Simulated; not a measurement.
# H2Al2Si2, r2SCAN: a self-consistent calculation at fixed positions

Program: an electronic-structure code (development build), plane waves with its own PAW datasets. The cell is a known structure type with other elements put in, at an estimated volume. It was generated, and needn't be a real material.

## Input

Lengths are in Å, energies in eV and positions fractional. Keys for the starting density, mixing and convergence are left out.

```yaml
crystal:
  lattice:
    - [3.171332, 0.0, 0.0]
    - [1.585666, -6.887216, 0.0]
    - [0.0, 0.0, -3.072673]
  atoms:
    - { symbol: H, position: [0.91002, 0.17996, 0.75] }
    - { symbol: H, position: [0.08998, 0.82004, 0.25] }
    - { symbol: Al, position: [0.30058, 0.39884, 0.25] }
    - { symbol: Al, position: [0.69942, 0.60116, 0.75] }
    - { symbol: Si, position: [0.4645, 0.071, 0.25] }
    - { symbol: Si, position: [0.5355, 0.929, 0.75] }
kpoints:
  mp_grid: { grid: [6, 3, 6], shift: [0.5, 0.0, 0.0] }
magnetization:
  spin_polarized: false
scf:
  occupations: { method: fermi_dirac }
  lower_state_search: "off"
hamiltonian:
  pseudopotentials: { kind: paw }
  xc: r2scan
basis:
  ecutwfc: 500
```

## Result

- Free energy: -2381.1626 eV per cell, -396.8604 eV per atom (its zero depends on the PAW datasets)
- Energy extrapolated to zero smearing: -2381.1313 eV per cell
- Valence electrons: 16
- k-points at the start of the run: 36
- Spin: not polarised

Electrons near each atom are the smooth valence density's integral over a sphere (radii in Å: H 0.66, Al 1.40, Si 1.40). The spheres may overlap, only waves up to 11 Å⁻¹ are summed, and the values aren't ionic charges.

| Atom | Electrons |
|---|---|
| H 1 | 0.53 |
| H 2 | 0.53 |
| Al 3 | 2.34 |
| Al 4 | 2.34 |
| Si 5 | 4.61 |
| Si 6 | 4.61 |

Long-wave Fourier components of the smooth valence density, as its integral over the cell times exp(-iG·r), in electrons:

| h k l | d, Å | Re | Im |
|---|---|---|---|
| 0 1 0 | 6.887 | 2.96 | 0.00 |
| 0 2 0 | 3.444 | 1.61 | 0.00 |
| 1 0 0 | 3.091 | -1.82 | 0.00 |
| 1 1 0 | 3.091 | -1.81 | 0.00 |
| 0 1 1 | 2.806 | -0.11 | 0.00 |
| 0 1 -1 | 2.806 | 0.11 | 0.00 |
| 1 2 0 | 2.609 | -1.09 | 0.00 |
| 1 -1 0 | 2.609 | -1.08 | 0.00 |
| 0 3 0 | 2.296 | -0.71 | 0.00 |
| 0 2 1 | 2.293 | 0.31 | 0.00 |
| 0 2 -1 | 2.293 | -0.31 | 0.00 |
| 1 0 1 | 2.179 | -0.51 | 0.00 |
| 1 0 -1 | 2.179 | 0.51 | 0.00 |
| 1 1 1 | 2.179 | 0.51 | 0.00 |

This state isn't known to be the ground state.
